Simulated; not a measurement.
# Sr6Pt2, r2SCAN: a self-consistent calculation at fixed positions

Program: an electronic-structure code (development build), plane waves with its own PAW datasets. The cell is a known structure type with other elements put in, at an estimated volume. It was generated, and needn't be a real material.

## Input

Lengths are in Å, energies in eV and positions fractional. Keys for the starting density, mixing and convergence are left out.

```yaml
crystal:
  lattice:
    - [6.243079, 0.0, 0.0]
    - [0.0, 6.243079, 0.0]
    - [0.0, 0.0, 6.243079]
  atoms:
    - { symbol: Sr, position: [0.25, 0.0, 0.5] }
    - { symbol: Sr, position: [0.5, 0.75, 0.0] }
    - { symbol: Sr, position: [0.75, 0.0, 0.5] }
    - { symbol: Sr, position: [0.5, 0.25, 0.0] }
    - { symbol: Sr, position: [0.0, 0.5, 0.75] }
    - { symbol: Sr, position: [0.0, 0.5, 0.25] }
    - { symbol: Pt, position: [0.0, 0.0, 0.0] }
    - { symbol: Pt, position: [0.5, 0.5, 0.5] }
kpoints:
  mp_grid: { grid: [3, 3, 3], shift: [0.5, 0.5, 0.5] }
magnetization:
  spin_polarized: false
scf:
  occupations: { method: fermi_dirac, width: 0.0872 }
  lower_state_search: "off"
hamiltonian:
  pseudopotentials: { kind: paw }
  xc: r2scan
basis:
  ecutwfc: 500
```

## Result

- Free energy: -46404.0369 eV per cell, -5800.5046 eV per atom (its zero depends on the PAW datasets)
- Energy extrapolated to zero smearing: -46403.9050 eV per cell
- Valence electrons: 96
- k-points at the start of the run: 4
- Spin: not polarised

Electrons near each atom are the smooth valence density's integral over a sphere (radii in Å: Sr 1.40, Pt 1.40). The spheres may overlap, only waves up to 11 Å⁻¹ are summed, and the values aren't ionic charges.

| Atom | Electrons |
|---|---|
| Sr 1 | 8.11 |
| Sr 2 | 8.11 |
| Sr 3 | 8.11 |
| Sr 4 | 8.11 |
| Sr 5 | 8.11 |
| Sr 6 | 8.11 |
| Pt 7 | 16.80 |
| Pt 8 | 16.80 |

Long-wave Fourier components of the smooth valence density, as its integral over the cell times exp(-iG·r), in electrons:

| h k l | d, Å | Re | Im |
|---|---|---|---|
| 0 1 1 | 4.415 | 15.5 | 0.00 |
| 0 1 -1 | 4.415 | 15.5 | 0.00 |
| 1 0 1 | 4.415 | 15.5 | 0.00 |
| 1 0 -1 | 4.415 | 15.5 | 0.00 |
| 1 1 0 | 4.415 | 15.5 | 0.00 |
| 1 -1 0 | 4.415 | 15.5 | 0.00 |
| 0 0 2 | 3.122 | 32.1 | 0.00 |
| 0 2 0 | 3.122 | 32.1 | 0.00 |
| 2 0 0 | 3.122 | 32.1 | 0.00 |
| 0 1 2 | 2.792 | 16.9 | 0.00 |
| 0 1 -2 | 2.792 | 16.9 | 0.00 |
| 0 2 1 | 2.792 | -16.9 | 0.00 |
| 0 2 -1 | 2.792 | -16.9 | 0.00 |
| 1 0 2 | 2.792 | -16.9 | 0.00 |

This state isn't known to be the ground state.
